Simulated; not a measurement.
# CuCl3Rb, r2SCAN +U: a self-consistent calculation at fixed positions

Program: an electronic-structure code (development build), plane waves with its own PAW datasets. The cell is a known structure type with other elements put in, at an estimated volume. It was generated, and needn't be a real material.

## Input

Lengths are in Å, energies in eV and positions fractional. Keys for the starting density, mixing and convergence are left out.

```yaml
crystal:
  lattice:
    - [5.00358976, 0.0, 0.0]
    - [0.0, 5.00358976, 0.0]
    - [0.0, 0.0, 5.00358976]
  atoms:
    - { symbol: Cu, position: [0.0, 0.0, 0.0], spin: 1.0 }
    - { symbol: Cl, position: [0.5, 0.0, 0.0] }
    - { symbol: Cl, position: [0.0, 0.5, 0.0] }
    - { symbol: Cl, position: [0.0, 0.0, 0.5] }
    - { symbol: Rb, position: [0.5, 0.5, 0.5] }
kpoints:
  mp_grid: { grid: [4, 4, 4], shift: [0.5, 0.5, 0.5] }
magnetization:
  spin_polarized: true
scf:
  occupations: { method: gaussian, width: 0.0506 }
hamiltonian:
  pseudopotentials: { kind: paw }
  xc: r2scan
  hubbard:
    projectors: all-electron-ortho-atomic
    sites: [{ species: Cu, l: d, u_eff: 6.64 }]
basis:
  ecutwfc: 500
```

## Result

- Free energy: -13165.2935 eV per cell, -2633.0587 eV per atom (its zero depends on the PAW datasets)
- Energy extrapolated to zero smearing: -13165.2898 eV per cell
- Valence electrons: 49
- k-points at the start of the run: 4
- Spin: collinear
- Total spin moment of the cell: about 0.2 μB

Electrons near each atom are the smooth valence density's integral over a sphere (radii in Å: Cu 1.40, Cl 1.28, Rb 1.40). The spheres may overlap, only waves up to 11 Å⁻¹ are summed, and the values aren't ionic charges. The spin moments are the program's own, from other spheres that don't overlap.

| Atom | Electrons | Spin moment, μB |
|---|---|---|
| Cu 1 | 18.21 | 0.11 |
| Cl 2 | 6.18 | 0.04 |
| Cl 3 | 6.18 | 0.04 |
| Cl 4 | 6.18 | 0.04 |
| Rb 5 | 7.49 | 0.00 |

Eigenvalues of the Hubbard occupation matrices (spin up; spin down):

- Cu 1 3d: 0.95 0.95 1.00 1.00 1.00; 0.91 0.91 1.00 1.00 1.00

Long-wave Fourier components of the smooth valence density, as the integral over the cell of the density times exp(-iG·r), in electrons:

| h k l | d, Å | Re | Im |
|---|---|---|---|
| 0 0 1 | 5.004 | 15.9 | 0.00 |
| 0 1 0 | 5.004 | 15.9 | 0.00 |
| 1 0 0 | 5.004 | 15.9 | 0.00 |
| 0 1 1 | 3.538 | 16.1 | 0.00 |
| 0 1 -1 | 3.538 | 16.1 | 0.00 |
| 1 0 1 | 3.538 | 16.1 | 0.00 |
| 1 0 -1 | 3.538 | 16.1 | 0.00 |
| 1 1 0 | 3.538 | 16.1 | 0.00 |
| 1 -1 0 | 3.538 | 16.1 | 0.00 |
| 1 1 1 | 2.889 | 0.42 | 0.00 |
| 1 1 -1 | 2.889 | 0.42 | 0.00 |
| 1 -1 1 | 2.889 | 0.42 | 0.00 |
| 1 -1 -1 | 2.889 | 0.42 | 0.00 |
| 0 0 2 | 2.502 | 24.1 | 0.00 |

This state isn't known to be the ground state.
